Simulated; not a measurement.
# Li3PO, PBE: a self-consistent calculation at fixed positions

Program: an electronic-structure code (development build), plane waves with its own PAW datasets. The cell is a known structure type with other elements put in, then strained and with its atoms displaced. It was generated, and needn't be a real material.

## Input

Lengths are in Å, energies in eV and positions fractional. Keys for the starting density, mixing and convergence are left out.

```yaml
crystal:
  lattice:
    - [3.675802, -0.004112, 0.013573]
    - [-0.004112, 3.707818, 0.030228]
    - [0.013573, 0.030228, 3.621078]
  atoms:
    - { symbol: Li, position: [0.495993, 0.002179, 0.006083] }
    - { symbol: Li, position: [0.981883, 0.47787, 0.988809] }
    - { symbol: Li, position: [0.981022, 0.979329, 0.48891] }
    - { symbol: P, position: [0.502711, 0.502163, 0.487274] }
    - { symbol: O, position: [0.995288, 0.008157, 0.017539] }
kpoints:
  mp_grid: { grid: [5, 5, 5], shift: [0.0, 0.0, 0.0] }
magnetization:
  spin_polarized: false
scf:
  occupations: { method: fermi_dirac }
  lower_state_search: "off"
hamiltonian:
  pseudopotentials: { kind: paw }
  xc: pbe
basis:
  ecutwfc: 420
```

## Result

- Free energy: -1938.9968 eV per cell, -387.7994 eV per atom (its zero depends on the PAW datasets)
- Energy extrapolated to zero smearing: -1938.9537 eV per cell
- Valence electrons: 20
- k-points at the start of the run: 63
- Spin: not polarised

Electrons near each atom are the smooth valence density's integral over a sphere (radii in Å: Li 1.40, P 1.39, O 0.95). The spheres may overlap, only waves up to 11 Å⁻¹ are summed, and the values aren't ionic charges.

| Atom | Electrons |
|---|---|
| Li 1 | 4.00 |
| Li 2 | 4.04 |
| Li 3 | 4.22 |
| P 4 | 4.26 |
| O 5 | 5.72 |

Long-wave Fourier components of the smooth valence density, as its integral over the cell times exp(-iG·r), in electrons:

| h k l | d, Å | Re | Im |
|---|---|---|---|
| 0 1 0 | 3.707 | 4.67 | -0.28 |
| 1 0 0 | 3.676 | 4.65 | 0.64 |
| 0 0 1 | 3.621 | 4.66 | -0.84 |
| 1 -1 0 | 2.613 | 3.56 | 0.29 |
| 0 1 1 | 2.612 | 3.57 | -1.41 |
| 1 1 0 | 2.607 | 3.55 | -0.16 |
| 1 0 1 | 2.589 | 3.48 | -0.25 |
| 1 0 -1 | 2.570 | 3.41 | 0.33 |
| 0 1 -1 | 2.569 | 3.45 | -0.05 |
| 1 1 1 | 2.133 | -1.70 | -1.41 |
| 1 -1 -1 | 2.125 | -1.88 | 0.83 |
| 1 -1 1 | 2.113 | -1.82 | -0.29 |
| 1 1 -1 | 2.099 | -1.77 | -0.29 |
| 0 2 0 | 1.854 | 7.02 | 0.42 |

This state isn't known to be the ground state.
